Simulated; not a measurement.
# Br4Ba4H4, a composed functional: a self-consistent calculation at fixed positions

Program: an electronic-structure code (development build), plane waves with its own PAW datasets. The cell is strained, with displaced atoms. It was generated, and needn't be a real material.

## Input

Lengths are in Å, energies in eV and positions fractional. Keys for the starting density, mixing and convergence are left out.

```yaml
crystal:
  lattice:
    - [9.204224, -0.020146, -0.004166]
    - [-0.010073, 4.507478, -0.049447]
    - [-0.003397, -0.08063, 7.425115]
  atoms:
    - { symbol: Br, position: [0.128541, 0.246094, 0.650736] }
    - { symbol: Br, position: [0.630443, 0.236367, 0.644114] }
    - { symbol: Br, position: [0.386253, 0.758905, 0.358792] }
    - { symbol: Br, position: [0.88192, 0.791501, 0.39269] }
    - { symbol: Ba, position: [0.114257, 0.250133, 0.215285] }
    - { symbol: Ba, position: [0.601393, 0.262446, 0.141218] }
    - { symbol: Ba, position: [0.386666, 0.77589, 0.794536] }
    - { symbol: Ba, position: [0.889654, 0.717574, 0.804185] }
    - { symbol: H, position: [0.365481, 0.272364, 0.01014] }
    - { symbol: H, position: [0.877684, 0.284529, 0.010789] }
    - { symbol: H, position: [0.120396, 0.750386, 0.001931] }
    - { symbol: H, position: [0.62041, 0.724705, 0.978043] }
kpoints:
  mp_grid: { grid: [2, 4, 3], shift: [0.5, 0.0, 0.5] }
magnetization:
  spin_polarized: false
scf:
  occupations: { method: fermi_dirac }
  lower_state_search: "off"
hamiltonian:
  pseudopotentials: { kind: paw }
  xc: { exchange: { rpw86: 0.43, slater: 0.57 }, correlation: pbesol }
basis:
  ecutwfc: 420
```

## Result

- Free energy: -34407.3610 eV per cell, -2867.2801 eV per atom (its zero depends on the PAW datasets)
- Energy extrapolated to zero smearing: -34407.3610 eV per cell
- Valence electrons: 72
- k-points at the start of the run: 12
- Spin: not polarised

Electrons near each atom are the smooth valence density's integral over a sphere (radii in Å: Br 1.40, Ba 1.40, H 0.66). The spheres may overlap, only waves up to 11 Å⁻¹ are summed, and the values aren't ionic charges.

| Atom | Electrons |
|---|---|
| Br 1 | 6.08 |
| Br 2 | 6.05 |
| Br 3 | 6.06 |
| Br 4 | 6.07 |
| Ba 5 | 7.31 |
| Ba 6 | 7.34 |
| Ba 7 | 7.33 |
| Ba 8 | 7.34 |
| H 9 | 0.63 |
| H 10 | 0.62 |
| H 11 | 0.61 |
| H 12 | 0.64 |

Long-wave Fourier components of the smooth valence density, as the integral over the cell of the density times exp(-iG·r), in electrons:

| h k l | d, Å | Re | Im |
|---|---|---|---|
| 1 0 0 | 9.204 | -0.30 | -0.53 |
| 0 0 1 | 7.424 | -0.20 | 2.44 |
| 1 0 -1 | 5.781 | -0.84 | 1.10 |
| 1 0 1 | 5.776 | -4.12 | 0.88 |
| 2 0 0 | 4.602 | 5.11 | 0.12 |
| 0 1 0 | 4.507 | 0.83 | -0.28 |
| 1 -1 0 | 4.055 | -0.34 | -0.86 |
| 1 1 0 | 4.040 | -0.90 | -0.78 |
| 2 0 -1 | 3.913 | 6.46 | -0.68 |
| 2 0 1 | 3.910 | -4.01 | -3.28 |
| 0 1 -1 | 3.890 | 3.80 | -1.67 |
| 0 1 1 | 3.816 | -7.86 | -2.34 |
| 0 0 2 | 3.712 | -11.4 | -0.99 |
| 1 -1 1 | 3.588 | 0.18 | -4.77 |

This state isn't known to be the ground state.
